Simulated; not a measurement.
# PbO3ZrS, PBE: a self-consistent calculation at fixed positions

Program: an electronic-structure code (development build), plane waves with its own PAW datasets. The cell is a crystal's, with a point defect. It was generated, and needn't be a real material.

## Input

Lengths are in Å, energies in eV and positions fractional. Keys for the starting density, mixing and convergence are left out.

```yaml
crystal:
  lattice:
    - [3.380917, 3.222578, -0.018158]
    - [3.302629, -3.144383, 0.075796]
    - [-0.040454, 0.065865, -4.528763]
  atoms:
    - { symbol: Pb, position: [0.994453, 0.00519, 0.004067] }
    - { symbol: O, position: [0.466806, 0.068457, 0.488094] }
    - { symbol: O, position: [0.938438, 0.5068, 0.49352] }
    - { symbol: O, position: [0.480071, 0.512301, 0.007267] }
    - { symbol: Zr, position: [0.483425, 0.498107, 0.485615] }
    - { symbol: S, position: [0.483079, 0.064494, 0.105115] }
kpoints:
  mp_grid: { grid: [4, 4, 4], shift: [0.5, 0.5, 0.0] }
magnetization:
  spin_polarized: false
scf:
  occupations: { method: fermi_dirac }
  lower_state_search: "off"
hamiltonian:
  pseudopotentials: { kind: paw }
  xc: pbe
basis:
  ecutwfc: 420
```

## Result

- Free energy: -18692.5411 eV per cell, -3115.4235 eV per atom (its zero depends on the PAW datasets)
- Energy extrapolated to zero smearing: -18692.5087 eV per cell
- Valence electrons: 50
- k-points at the start of the run: 32
- Spin: not polarised

Electrons near each atom are the smooth valence density's integral over a sphere (radii in Å: Pb 1.40, O 0.95, Zr 1.40, S 1.32). The spheres may overlap, only waves up to 11 Å⁻¹ are summed, and the values aren't ionic charges.

| Atom | Electrons |
|---|---|
| Pb 1 | 12.10 |
| O 2 | 5.76 |
| O 3 | 5.53 |
| O 4 | 5.58 |
| Zr 5 | 10.12 |
| S 6 | 5.99 |

Long-wave Fourier components of the smooth valence density, as its integral over the cell times exp(-iG·r), in electrons:

| h k l | d, Å | Re | Im |
|---|---|---|---|
| 1 0 0 | 4.665 | -7.62 | -0.61 |
| 0 1 0 | 4.553 | -0.20 | -3.62 |
| 0 0 1 | 4.527 | -0.06 | -4.33 |
| 1 1 0 | 3.341 | 7.47 | 1.29 |
| 0 1 -1 | 3.265 | 13.3 | 2.20 |
| 1 0 1 | 3.264 | 7.23 | 1.78 |
| 1 0 -1 | 3.234 | 7.68 | -3.30 |
| 1 -1 0 | 3.182 | 8.27 | -4.09 |
| 0 1 1 | 3.158 | 11.1 | 0.08 |
| 1 1 -1 | 2.712 | 11.6 | -0.28 |
| 1 1 1 | 2.665 | 12.3 | 1.39 |
| 1 -1 1 | 2.640 | 10.2 | 4.85 |
| 1 -1 -1 | 2.568 | 11.5 | 3.53 |
| 2 0 0 | 2.333 | 20.2 | 6.44 |

This state isn't known to be the ground state.
